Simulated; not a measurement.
# Se2ErRb, r2SCAN +U: a self-consistent calculation at fixed positions

Program: an electronic-structure code (development build), plane waves with its own PAW datasets. The cell is disordered. It was generated, and needn't be a real material.

## Input

Lengths are in Å, energies in eV and positions fractional. Keys for the starting density, mixing and convergence are left out.

```yaml
crystal:
  lattice:
    - [4.633994, 0.257213, 0.345458]
    - [0.205738, 4.922484, -0.029786]
    - [-0.27332, 0.16858, 5.727636]
  atoms:
    - { symbol: Se, position: [0.190072, 0.867524, 0.361797] }
    - { symbol: Se, position: [0.654073, 0.907654, 0.632056] }
    - { symbol: Er, position: [0.259299, 0.416103, 0.771425] }
    - { symbol: Rb, position: [0.749422, 0.409852, 0.264732] }
kpoints:
  mp_grid: { grid: [4, 4, 3], shift: [0.0, 0.5, 0.5] }
magnetization:
  spin_polarized: false
scf:
  occupations: { method: gaussian, width: 0.0185 }
hamiltonian:
  pseudopotentials: { kind: paw }
  xc: r2scan
  hubbard:
    projectors: all-electron-ortho-atomic
    sites: [{ species: Er, l: f, u_eff: 4.7 }]
basis:
  ecutwfc: 500
```

## Result

- Free energy: -26332.7085 eV per cell, -6583.1771 eV per atom (its zero depends on the PAW datasets)
- Energy extrapolated to zero smearing: -26332.7080 eV per cell
- Valence electrons: 63
- k-points at the start of the run: 24
- Spin: not polarised

Electrons near each atom are the smooth valence density's integral over a sphere (radii in Å: Se 1.40, Er 1.40, Rb 1.40). The spheres may overlap, only waves up to 11 Å⁻¹ are summed, and the values aren't ionic charges.

| Atom | Electrons |
|---|---|
| Se 1 | 14.93 |
| Se 2 | 14.93 |
| Er 3 | 19.94 |
| Rb 4 | 7.53 |

Eigenvalues of the Hubbard occupation matrices (for one spin):

- Er 3 4f: 0.00 1.00 1.00 1.00 1.00 1.00 1.00

Long-wave Fourier components of the smooth valence density, as its integral over the cell times exp(-iG·r), in electrons:

| h k l | d, Å | Re | Im |
|---|---|---|---|
| 0 0 1 | 5.733 | -17.0 | 11.6 |
| 0 1 0 | 4.903 | -0.27 | 5.23 |
| 1 0 0 | 4.631 | -3.79 | -13.1 |
| 0 1 1 | 3.761 | -6.36 | -19.6 |
| 0 1 -1 | 3.692 | -21.0 | -2.80 |
| 1 0 1 | 3.650 | 6.72 | -11.6 |
| 1 0 -1 | 3.557 | -3.42 | 7.36 |
| 1 1 0 | 3.540 | -4.39 | 10.4 |
| 1 -1 0 | 3.216 | 0.68 | 10.0 |
| 1 1 1 | 3.059 | -23.7 | -22.6 |
| 1 1 -1 | 2.968 | 21.4 | 25.6 |
| 0 0 2 | 2.867 | -20.4 | 4.44 |
| 1 -1 1 | 2.812 | -25.3 | 13.9 |
| 1 -1 -1 | 2.798 | 33.8 | -12.1 |

This state isn't known to be the ground state.
